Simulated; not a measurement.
# O2BSSiH4, a composed functional: a self-consistent calculation at fixed positions

Program: an electronic-structure code (development build), plane waves with its own PAW datasets. The system is an isolated atom, molecule or cluster in a periodic box.

## Input

Lengths are in Å, energies in eV and positions fractional. Keys for the starting density, mixing and convergence are left out.

```yaml
crystal:
  lattice:
    - [10.956389, 0.0, 0.0]
    - [0.0, 10.26619, 0.0]
    - [0.0, 0.0, 11.805465]
  atoms:
    - { symbol: O, position: [0.550027275, 0.580492961, 0.313032534] }
    - { symbol: B, position: [0.6385049, 0.515629739, 0.394553627], spin: 1.0 }
    - { symbol: S, position: [0.618011471, 0.554884325, 0.545763153] }
    - { symbol: Si, position: [0.430331393, 0.505136335, 0.560825164] }
    - { symbol: O, position: [0.405773739, 0.381836123, 0.663119182] }
    - { symbol: H, position: [0.526069737, 0.651458289, 0.340229982] }
    - { symbol: H, position: [0.3614951, 0.614941669, 0.592941781] }
    - { symbol: H, position: [0.38380345, 0.457625099, 0.453122127] }
    - { symbol: H, position: [0.486859437, 0.348541711, 0.686967466] }
kpoints:
  mp_grid: { grid: [1, 1, 1], shift: [0.0, 0.0, 0.0] }
magnetization:
  spin_polarized: true
scf:
  occupations: { method: fermi_dirac, width: 0.032 }
hamiltonian:
  pseudopotentials: { kind: paw }
  xc: { exchange: r2scan, correlation: pbesol }
basis:
  ecutwfc: 500
```

## Result

- Free energy: -2910.0459 eV per cell, -323.3384 eV per atom (its zero depends on the PAW datasets)
- Energy extrapolated to zero smearing: -2910.0459 eV per cell
- Valence electrons: 29
- k-points at the start of the run: 1
- Spin: collinear
- Total spin moment of the cell: about 1.0 μB

Electrons near each atom are the smooth valence density's integral over a sphere (radii in Å: O 0.95, B 1.15, S 1.32, Si 1.40, H 0.66). The spheres may overlap, only waves up to 11 Å⁻¹ are summed, and the values aren't ionic charges. The spin moments are the program's own, from other spheres that don't overlap.

| Atom | Electrons | Spin moment, μB |
|---|---|---|
| O 1 | 6.03 | 0.01 |
| B 2 | 2.94 | 0.22 |
| S 3 | 5.60 | 0.04 |
| Si 4 | 4.41 | 0.00 |
| O 5 | 5.88 | 0.00 |
| H 6 | 1.46 | 0.00 |
| H 7 | 0.79 | 0.00 |
| H 8 | 0.76 | 0.00 |
| H 9 | 0.99 | 0.00 |

Long-wave Fourier components of the smooth valence density, as its integral over the cell times exp(-iG·r), in electrons:

| h k l | d, Å | Re | Im |
|---|---|---|---|
| 0 0 1 | 11.806 | -18.9 | 1.19 |
| 1 0 0 | 10.956 | -22.8 | 1.56 |
| 0 1 0 | 10.266 | -23.8 | 1.44 |
| 1 0 1 | 8.031 | 20.0 | -1.97 |
| 1 0 -1 | 8.031 | 8.76 | -1.21 |
| 0 1 1 | 7.747 | 22.2 | -1.50 |
| 0 1 -1 | 7.747 | 9.49 | -1.24 |
| 1 1 0 | 7.491 | 14.3 | -3.19 |
| 1 -1 0 | 7.491 | 23.0 | -0.82 |
| 1 1 1 | 6.325 | -19.5 | 1.38 |
| 1 1 -1 | 6.325 | 0.55 | 4.05 |
| 1 -1 1 | 6.325 | -13.1 | 1.42 |
| 1 -1 -1 | 6.325 | -15.9 | 0.15 |
| 0 0 2 | 5.903 | 0.24 | -3.65 |

This state isn't known to be the ground state.
